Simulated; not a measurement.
# PO4Y, HSE06: a self-consistent calculation at fixed positions

Program: an electronic-structure code (development build), plane waves with its own PAW datasets. The system is an isolated atom, molecule or cluster in a periodic box.

## Input

Lengths are in Å, energies in eV and positions fractional. Keys for the starting density, mixing and convergence are left out.

```yaml
crystal:
  lattice:
    - [14.590123, 0.0, 0.0]
    - [0.0, 14.590123, 0.0]
    - [0.0, 0.0, 14.590123]
  atoms:
    - { symbol: P, position: [0.5, 0.5, 0.5] }
    - { symbol: O, position: [0.5, 0.587302579, 0.441920844] }
    - { symbol: O, position: [0.587302579, 0.5, 0.558079156] }
    - { symbol: O, position: [0.412697421, 0.5, 0.558079156] }
    - { symbol: "Y", position: [0.265315648, 0.5, 0.602977228] }
    - { symbol: O, position: [0.5, 0.412697421, 0.441920844] }
kpoints:
  mp_grid: { grid: [1, 1, 1], shift: [0, 0, 0] }
magnetization:
  spin_polarized: false
scf:
  occupations: { method: fermi_dirac }
hamiltonian:
  pseudopotentials: { kind: paw }
  xc: hse06
basis:
  ecutwfc: 420
```

## Result

- Free energy: -6870.0559 eV per cell, -1145.0093 eV per atom (its zero depends on the PAW datasets)
- Valence electrons: 40
- k-points at the start of the run: 1
- Spin: not polarised

Electrons near each atom are the smooth valence density's integral over a sphere (radii in Å: P 1.39, O 0.95, Y 1.40). The spheres may overlap, only waves up to 11 Å⁻¹ are summed, and the values aren't ionic charges.

| Atom | Electrons |
|---|---|
| P 1 | 9.92 |
| O 2 | 5.73 |
| O 3 | 5.72 |
| O 4 | 5.89 |
| Y 5 | 8.51 |
| O 6 | 5.73 |

Long-wave Fourier components of the smooth valence density, as its integral over the cell times exp(-iG·r), in electrons:

| h k l | d, Å | Re | Im |
|---|---|---|---|
| 0 0 1 | 14.590 | -35.4 | 5.85 |
| 0 1 0 | 14.590 | -37.2 | 0.00 |
| 1 0 0 | 14.590 | -28.4 | -9.69 |
| 0 1 1 | 10.317 | 32.8 | -6.30 |
| 0 1 -1 | 10.317 | 32.8 | 6.30 |
| 1 0 1 | 10.317 | 31.7 | 7.56 |
| 1 0 -1 | 10.317 | 20.5 | 7.35 |
| 1 1 0 | 10.317 | 26.0 | 9.33 |
| 1 -1 0 | 10.317 | 26.0 | 9.33 |
| 1 1 1 | 8.424 | -29.3 | -6.65 |
| 1 1 -1 | 8.424 | -18.4 | -7.74 |
| 1 -1 1 | 8.424 | -29.3 | -6.65 |
| 1 -1 -1 | 8.424 | -18.4 | -7.74 |
| 0 0 2 | 7.295 | 23.8 | -8.38 |

This state isn't known to be the ground state.
